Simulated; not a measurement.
# InP, a composed functional: a self-consistent calculation at fixed positions

Program: an electronic-structure code (development build), plane waves with its own PAW datasets. The cell is a crystal's, with a point defect. It was generated, and needn't be a real material.

## Input

Lengths are in Å, energies in eV and positions fractional. Keys for the starting density, mixing and convergence are left out.

```yaml
crystal:
  lattice:
    - [0.011081, 2.884488, 2.853108]
    - [2.933417, -0.065062, 2.929251]
    - [2.865602, 2.892816, 0.002753]
  atoms:
    - { symbol: In, position: [0.070096, 0.040041, 0.950419] }
    - { symbol: P, position: [0.278144, 0.257903, 0.284648] }
kpoints:
  mp_grid: { grid: [5, 5, 5], shift: [0.5, 0.5, 0.5] }
magnetization:
  spin_polarized: false
scf:
  occupations: { method: fermi_dirac, width: 0.0137 }
  lower_state_search: "off"
hamiltonian:
  pseudopotentials: { kind: paw }
  xc: { exchange: { rpw86: 0.27, slater: 0.73 }, correlation: pbesol }
basis:
  ecutwfc: 420
```

## Result

- Free energy: -6205.3791 eV per cell, -3102.6896 eV per atom (its zero depends on the PAW datasets)
- Energy extrapolated to zero smearing: -6205.3791 eV per cell
- Valence electrons: 18
- k-points at the start of the run: 63
- Spin: not polarised

Electrons near each atom are the smooth valence density's integral over a sphere (radii in Å: In 1.40, P 1.39). The spheres may overlap, only waves up to 11 Å⁻¹ are summed, and the values aren't ionic charges.

| Atom | Electrons |
|---|---|
| In 1 | 11.71 |
| P 2 | 4.68 |

Long-wave Fourier components of the smooth valence density, as its integral over the cell times exp(-iG·r), in electrons:

| h k l | d, Å | Re | Im |
|---|---|---|---|
| 0 1 0 | 3.431 | 8.00 | -4.41 |
| 1 1 1 | 3.331 | 8.55 | -1.04 |
| 0 0 1 | 3.325 | 7.30 | 0.30 |
| 1 0 0 | 3.313 | 6.99 | -5.62 |
| 1 0 1 | 2.920 | 5.75 | -0.29 |
| 0 1 1 | 2.893 | 5.70 | 0.87 |
| 1 1 0 | 2.888 | 4.01 | -4.29 |
| 0 1 -1 | 2.079 | 4.60 | -2.62 |
| 1 -1 0 | 2.075 | 5.33 | -1.00 |
| 1 2 1 | 2.072 | 4.40 | -3.15 |
| 1 1 2 | 2.036 | 5.09 | -0.52 |
| 2 1 1 | 2.028 | 3.58 | -3.75 |
| 1 0 -1 | 2.017 | 3.78 | -3.27 |
| 1 -1 1 | 1.784 | 3.86 | 0.51 |

This state isn't known to be the ground state.
